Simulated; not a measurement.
# SeCs2F6Ga, r2SCAN: a self-consistent calculation at fixed positions

Program: an electronic-structure code (development build), plane waves with its own PAW datasets. The cell is a known structure type with other elements put in, then strained and with its atoms displaced. It was generated, and needn't be a real material.

## Input

Lengths are in Å, energies in eV and positions fractional. Keys for the starting density, mixing and convergence are left out.

```yaml
crystal:
  lattice:
    - [3.03011, 5.298449, 0.040443]
    - [-3.054159, 5.312334, 0.057196]
    - [-0.013635, 0.045881, 5.09497]
  atoms:
    - { symbol: Se, position: [0.001521, 0.019693, 0.510822] }
    - { symbol: Cs, position: [0.320925, 0.352268, 0.258121] }
    - { symbol: Cs, position: [0.675942, 0.677334, 0.726568] }
    - { symbol: F, position: [0.149325, 0.119425, 0.764961] }
    - { symbol: F, position: [0.69598, 0.133698, 0.770807] }
    - { symbol: F, position: [0.110742, 0.760224, 0.762794] }
    - { symbol: F, position: [0.305374, 0.831227, 0.236859] }
    - { symbol: F, position: [0.844184, 0.879446, 0.214194] }
    - { symbol: F, position: [0.855863, 0.279856, 0.249469] }
    - { symbol: Ga, position: [0.988985, 0.003276, 0.012632] }
kpoints:
  mp_grid: { grid: [4, 4, 4], shift: [0.5, 0.5, 0.5] }
magnetization:
  spin_polarized: false
scf:
  occupations: { method: fermi_dirac }
  lower_state_search: "off"
hamiltonian:
  pseudopotentials: { kind: paw }
  xc: r2scan
basis:
  ecutwfc: 500
```

## Result

- Free energy: -25496.0715 eV per cell, -2549.6071 eV per atom (its zero depends on the PAW datasets)
- Energy extrapolated to zero smearing: -25495.9764 eV per cell
- Valence electrons: 89
- k-points at the start of the run: 32
- Spin: not polarised

Electrons near each atom are the smooth valence density's integral over a sphere (radii in Å: Se 1.40, Cs 1.40, F 0.96, Ga 1.40). The spheres may overlap, only waves up to 11 Å⁻¹ are summed, and the values aren't ionic charges.

| Atom | Electrons |
|---|---|
| Se 1 | 16.14 |
| Cs 2 | 6.72 |
| Cs 3 | 6.73 |
| F 4 | 6.82 |
| F 5 | 6.78 |
| F 6 | 6.86 |
| F 7 | 6.76 |
| F 8 | 6.84 |
| F 9 | 6.81 |
| Ga 10 | 13.67 |

Long-wave Fourier components of the smooth valence density, as its integral over the cell times exp(-iG·r), in electrons:

| h k l | d, Å | Re | Im |
|---|---|---|---|
| 1 1 0 | 5.305 | 32.6 | -0.20 |
| 0 1 0 | 5.288 | 34.8 | -0.37 |
| 1 0 0 | 5.268 | 31.5 | 1.76 |
| 1 1 1 | 3.708 | -0.77 | 2.63 |
| 0 1 1 | 3.694 | -0.65 | 5.11 |
| 1 0 1 | 3.670 | -1.77 | 2.19 |
| 1 0 -1 | 3.654 | -0.41 | -0.07 |
| 0 1 -1 | 3.644 | 1.11 | -1.50 |
| 1 1 -1 | 3.641 | -1.26 | 4.96 |
| 1 2 0 | 3.063 | 19.4 | -0.17 |
| 2 1 0 | 3.052 | 16.2 | -1.48 |
| 1 -1 0 | 3.042 | 17.9 | 2.18 |
| 2 2 0 | 2.652 | 1.74 | -2.65 |
| 1 2 1 | 2.647 | -2.03 | 4.69 |

This state isn't known to be the ground state.
